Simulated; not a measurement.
# NYb, BLYP: a self-consistent calculation at fixed positions

Program: an electronic-structure code (development build), plane waves with its own PAW datasets. The cell is a known structure type with other elements put in, at an estimated volume. It was generated, and needn't be a real material.

## Input

Lengths are in Å, energies in eV and positions fractional. Keys for the starting density, mixing and convergence are left out.

```yaml
crystal:
  lattice:
    - [0.0, 2.333446, 2.333446]
    - [2.333446, 0.0, 2.333446]
    - [2.333446, 2.333446, 0.0]
  atoms:
    - { symbol: "N", position: [0.0, 0.0, 0.0] }
    - { symbol: Yb, position: [0.5, 0.5, 0.5] }
kpoints:
  mp_grid: { grid: [7, 7, 7], shift: [0.0, 0.0, 0.0] }
magnetization:
  spin_polarized: false
scf:
  occupations: { method: fermi_dirac }
  lower_state_search: "off"
hamiltonian:
  pseudopotentials: { kind: paw }
  xc: blyp
basis:
  ecutwfc: 420
```

## Result

- Free energy: -14205.9774 eV per cell, -7102.9887 eV per atom (its zero depends on the PAW datasets)
- Energy extrapolated to zero smearing: -14205.9191 eV per cell
- Valence electrons: 29
- k-points at the start of the run: 20
- Spin: not polarised

Electrons near each atom are the smooth valence density's integral over a sphere (radii in Å: N 1.02, Yb 1.40). The spheres may overlap, only waves up to 11 Å⁻¹ are summed, and the values aren't ionic charges.

| Atom | Electrons |
|---|---|
| N 1 | 4.94 |
| Yb 2 | 22.39 |

Long-wave Fourier components of the smooth valence density, as its integral over the cell times exp(-iG·r), in electrons:

| h k l | d, Å | Re | Im |
|---|---|---|---|
| 0 0 1 | 2.694 | -12.1 | 0.00 |
| 0 1 0 | 2.694 | -12.1 | 0.00 |
| 1 0 0 | 2.694 | -12.1 | 0.00 |
| 1 1 1 | 2.694 | -12.1 | 0.00 |
| 0 1 1 | 2.333 | 16.4 | 0.00 |
| 1 0 1 | 2.333 | 16.4 | 0.00 |
| 1 1 0 | 2.333 | 16.4 | 0.00 |
| 0 1 -1 | 1.650 | 10.5 | 0.00 |
| 1 0 -1 | 1.650 | 10.5 | 0.00 |
| 1 1 2 | 1.650 | 10.5 | 0.00 |
| 1 2 1 | 1.650 | 10.5 | 0.00 |
| 1 -1 0 | 1.650 | 10.5 | 0.00 |
| 2 1 1 | 1.650 | 10.5 | 0.00 |
| 0 1 2 | 1.407 | -6.18 | 0.00 |

This state isn't known to be the ground state.
